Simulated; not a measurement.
# Rh2Ba4, PBE: a self-consistent calculation at fixed positions

Program: an electronic-structure code (development build), plane waves with its own PAW datasets. The cell is a known structure type with other elements put in, at an estimated volume. It was generated, and needn't be a real material.

## Input

Lengths are in Å, energies in eV and positions fractional. Keys for the starting density, mixing and convergence are left out.

```yaml
crystal:
  lattice:
    - [6.62372381, 0.0, 0.0]
    - [0.0, 6.62372381, 0.0]
    - [0.0, 0.0, 4.52941855]
  atoms:
    - { symbol: Rh, position: [0.0, 0.0, 0.0] }
    - { symbol: Rh, position: [0.5, 0.5, 0.5] }
    - { symbol: Ba, position: [0.31, 0.31, 0.0] }
    - { symbol: Ba, position: [0.19, 0.81, 0.5] }
    - { symbol: Ba, position: [0.69, 0.69, 0.0] }
    - { symbol: Ba, position: [0.81, 0.19, 0.5] }
kpoints:
  mp_grid: { grid: [3, 3, 4], shift: [0.0, 0.0, 0.5] }
magnetization:
  spin_polarized: true
  magnetic_field: -5.18
scf:
  occupations: { method: fermi_dirac }
hamiltonian:
  pseudopotentials: { kind: paw }
  xc: pbe
basis:
  ecutwfc: 420
```

## Result

- Free energy: -36603.8343 eV per cell, -6100.6391 eV per atom (its zero depends on the PAW datasets)
- Energy extrapolated to zero smearing: -36603.7306 eV per cell
- Valence electrons: 74
- k-points at the start of the run: 6
- Spin: collinear, with every site's spin moment under 0.01 μB

Electrons near each atom are the smooth valence density's integral over a sphere (radii in Å: Rh 1.40, Ba 1.40). The spheres may overlap, only waves up to 11 Å⁻¹ are summed, and the values aren't ionic charges.

| Atom | Electrons |
|---|---|
| Rh 1 | 16.41 |
| Rh 2 | 16.41 |
| Ba 3 | 7.52 |
| Ba 4 | 7.52 |
| Ba 5 | 7.52 |
| Ba 6 | 7.52 |

Long-wave Fourier components of the smooth valence density, as its integral over the cell times exp(-iG·r), in electrons:

| h k l | d, Å | Re | Im |
|---|---|---|---|
| 1 1 0 | 4.684 | 31.7 | 0.00 |
| 1 -1 0 | 4.684 | 31.7 | 0.00 |
| 0 1 1 | 3.739 | 18.3 | 0.00 |
| 0 1 -1 | 3.739 | 18.3 | 0.00 |
| 1 0 1 | 3.739 | 18.3 | 0.00 |
| 1 0 -1 | 3.739 | 18.3 | 0.00 |
| 0 2 0 | 3.312 | 11.4 | 0.00 |
| 2 0 0 | 3.312 | 11.4 | 0.00 |
| 1 1 1 | 3.256 | -13.6 | 0.00 |
| 1 1 -1 | 3.256 | -13.6 | 0.00 |
| 1 -1 1 | 3.256 | 13.6 | 0.00 |
| 1 -1 -1 | 3.256 | 13.6 | 0.00 |
| 1 2 0 | 2.962 | 8.54 | 0.00 |
| 1 -2 0 | 2.962 | -8.54 | 0.00 |

This state isn't known to be the ground state.
